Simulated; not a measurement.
# Mo2F6, r2SCAN: a self-consistent calculation at fixed positions

Program: an electronic-structure code (development build), plane waves with its own PAW datasets. The cell is a known structure type with other elements put in, then strained and with its atoms displaced. It was generated, and needn't be a real material.

## Input

Lengths are in Å, energies in eV and positions fractional. Keys for the starting density, mixing and convergence are left out.

```yaml
crystal:
  lattice:
    - [4.809729, 0.032406, -0.002939]
    - [-2.3768, 4.138242, 0.017399]
    - [-2.398291, 1.386021, 4.546596]
  atoms:
    - { symbol: Mo, position: [0.008932, 0.003086, 0.995247] }
    - { symbol: Mo, position: [0.490948, 0.503936, 0.48849] }
    - { symbol: F, position: [0.9077, 0.743105, 0.740722] }
    - { symbol: F, position: [0.265002, 0.416317, 0.756404] }
    - { symbol: F, position: [0.59892, 0.084641, 0.759748] }
    - { symbol: F, position: [0.084422, 0.254481, 0.225804] }
    - { symbol: F, position: [0.755818, 0.594151, 0.246528] }
    - { symbol: F, position: [0.398678, 0.898445, 0.245907] }
kpoints:
  mp_grid: { grid: [5, 5, 4], shift: [0.5, 0.0, 0.5] }
magnetization:
  spin_polarized: false
scf:
  occupations: { method: fermi_dirac }
  lower_state_search: "off"
hamiltonian:
  pseudopotentials: { kind: paw }
  xc: r2scan
basis:
  ecutwfc: 500
```

## Result

- Free energy: -14792.7693 eV per cell, -1849.0962 eV per atom (its zero depends on the PAW datasets)
- Energy extrapolated to zero smearing: -14792.6312 eV per cell
- Valence electrons: 70
- k-points at the start of the run: 50
- Spin: not polarised

Electrons near each atom are the smooth valence density's integral over a sphere (radii in Å: Mo 1.40, F 0.96). The spheres may overlap, only waves up to 11 Å⁻¹ are summed, and the values aren't ionic charges.

| Atom | Electrons |
|---|---|
| Mo 1 | 13.61 |
| Mo 2 | 13.43 |
| F 3 | 6.83 |
| F 4 | 6.85 |
| F 5 | 6.83 |
| F 6 | 6.85 |
| F 7 | 6.83 |
| F 8 | 6.89 |

Long-wave Fourier components of the smooth valence density, as the integral over the cell of the density times exp(-iG·r), in electrons:

| h k l | d, Å | Re | Im |
|---|---|---|---|
| 0 0 1 | 4.540 | 1.53 | -0.35 |
| 1 0 0 | 4.005 | 0.15 | -0.86 |
| 1 -1 -1 | 3.965 | 0.07 | -0.03 |
| 0 1 0 | 3.965 | -0.64 | 0.93 |
| 1 0 -1 | 3.562 | 19.1 | -0.59 |
| 0 1 1 | 3.558 | 18.8 | -0.80 |
| 1 -1 0 | 3.529 | 18.2 | 0.80 |
| 1 0 1 | 2.645 | 12.3 | -0.65 |
| 1 -1 -2 | 2.636 | 12.7 | 0.03 |
| 0 1 -1 | 2.623 | 12.5 | -2.22 |
| 1 1 0 | 2.414 | -1.38 | -0.17 |
| 2 -1 -1 | 2.405 | -3.00 | 0.50 |
| 1 -2 -1 | 2.386 | -2.24 | 0.78 |
| 0 1 2 | 2.286 | 0.38 | -1.10 |

This state isn't known to be the ground state.
